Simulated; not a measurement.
# O8Cl2Bi4Dy2Ge, a composed functional: a self-consistent calculation at fixed positions

Program: an electronic-structure code (development build), plane waves with its own PAW datasets. The cell is a crystal's, with a point defect. It was generated, and needn't be a real material.

## Input

Lengths are in Å, energies in eV and positions fractional. Keys for the starting density, mixing and convergence are left out.

```yaml
crystal:
  lattice:
    - [7.918515, -0.015506, -0.029901]
    - [-0.007753, 3.922062, -0.019004]
    - [-0.034485, -0.043836, 9.065744]
  atoms:
    - { symbol: O, position: [0.259544, 0.993983, 0.847409], spin: 0.0 }
    - { symbol: O, position: [0.751571, 0.00704, 0.830446], spin: 0.0 }
    - { symbol: O, position: [0.986402, 0.472554, 0.863953], spin: 0.0 }
    - { symbol: O, position: [0.508209, 0.49041, 0.824717], spin: 0.0 }
    - { symbol: O, position: [0.242469, 0.979178, 0.154903], spin: 0.0 }
    - { symbol: O, position: [0.755649, 0.016617, 0.146737], spin: 0.0 }
    - { symbol: O, position: [0.018196, 0.511583, 0.164039], spin: 0.0 }
    - { symbol: O, position: [0.515243, 0.510122, 0.157054], spin: 0.0 }
    - { symbol: Cl, position: [0.01202, 0.002638, 0.500151], spin: 0.0 }
    - { symbol: Cl, position: [0.508731, 0.998194, 0.498981], spin: 0.0 }
    - { symbol: Bi, position: [0.232411, 0.449949, 0.707167], spin: 0.0 }
    - { symbol: Bi, position: [0.759072, 0.522752, 0.719883], spin: 0.0 }
    - { symbol: Bi, position: [0.248312, 0.501916, 0.28962], spin: 0.0 }
    - { symbol: Bi, position: [0.730202, 0.508841, 0.285443], spin: 0.0 }
    - { symbol: Dy, position: [0.994138, 0.057474, 0.006177], spin: 5.0 }
    - { symbol: Dy, position: [0.510101, 0.018108, 0.004789], spin: 5.0 }
    - { symbol: Ge, position: [0.919665, 0.536846, 0.498065], spin: 0.0 }
kpoints:
  mp_grid: { grid: [3, 5, 2], shift: [0.5, 0.5, 0.0] }
magnetization:
  spin_polarized: true
scf:
  occupations: { method: fermi_dirac }
hamiltonian:
  pseudopotentials: { kind: paw }
  xc: { exchange: b88, correlation: lda }
basis:
  ecutwfc: 420
```

## Result

- Free energy: -82739.0652 eV per cell, -4867.0038 eV per atom (its zero depends on the PAW datasets)
- Energy extrapolated to zero smearing: -82738.8461 eV per cell
- Valence electrons: 176
- k-points at the start of the run: 16
- Spin: collinear
- Total spin moment of the cell: about 9.8 μB

Electrons near each atom are the smooth valence density's integral over a sphere (radii in Å: O 0.95, Cl 1.28, Bi 1.40, Dy 1.40, Ge 1.40). The spheres may overlap, only waves up to 11 Å⁻¹ are summed, and the values aren't ionic charges. The spin moments are the program's own, from other spheres that don't overlap.

| Atom | Electrons | Spin moment, μB |
|---|---|---|
| O 1 | 5.64 | 0.01 |
| O 2 | 5.72 | 0.01 |
| O 3 | 5.74 | 0.02 |
| O 4 | 5.64 | 0.01 |
| O 5 | 5.66 | 0.01 |
| O 6 | 5.70 | 0.02 |
| O 7 | 5.70 | 0.02 |
| O 8 | 5.74 | 0.01 |
| Cl 9 | 6.68 | 0.00 |
| Cl 10 | 6.23 | 0.00 |
| Bi 11 | 12.65 | 0.00 |
| Bi 12 | 12.99 | 0.00 |
| Bi 13 | 12.73 | 0.00 |
| Bi 14 | 12.93 | 0.00 |
| Dy 15 | 17.90 | 4.75 |
| Dy 16 | 17.73 | 4.73 |
| Ge 17 | 14.07 | 0.00 |

Long-wave Fourier components of the smooth valence density, as its integral over the cell times exp(-iG·r), in electrons:

| h k l | d, Å | Re | Im |
|---|---|---|---|
| 0 0 1 | 9.065 | 24.3 | -1.30 |
| 1 0 0 | 7.918 | 12.2 | 8.69 |
| 1 0 -1 | 5.986 | -8.49 | -4.31 |
| 1 0 1 | 5.941 | -11.3 | -1.29 |
| 0 0 2 | 4.533 | -2.00 | -2.17 |
| 2 0 0 | 3.959 | 5.64 | 2.47 |
| 1 0 -2 | 3.947 | 12.0 | 6.09 |
| 0 1 0 | 3.922 | -11.8 | -5.73 |
| 1 0 2 | 3.921 | 10.0 | 4.26 |
| 2 0 -1 | 3.638 | 26.1 | -6.74 |
| 2 0 1 | 3.618 | 18.0 | -9.71 |
| 0 1 -1 | 3.612 | 34.5 | -9.27 |
| 0 1 1 | 3.587 | 41.4 | -8.54 |
| 1 -1 0 | 3.520 | -6.55 | -2.48 |

This state isn't known to be the ground state. An open f shell has many self-consistent states, and a run often ends in a higher one.
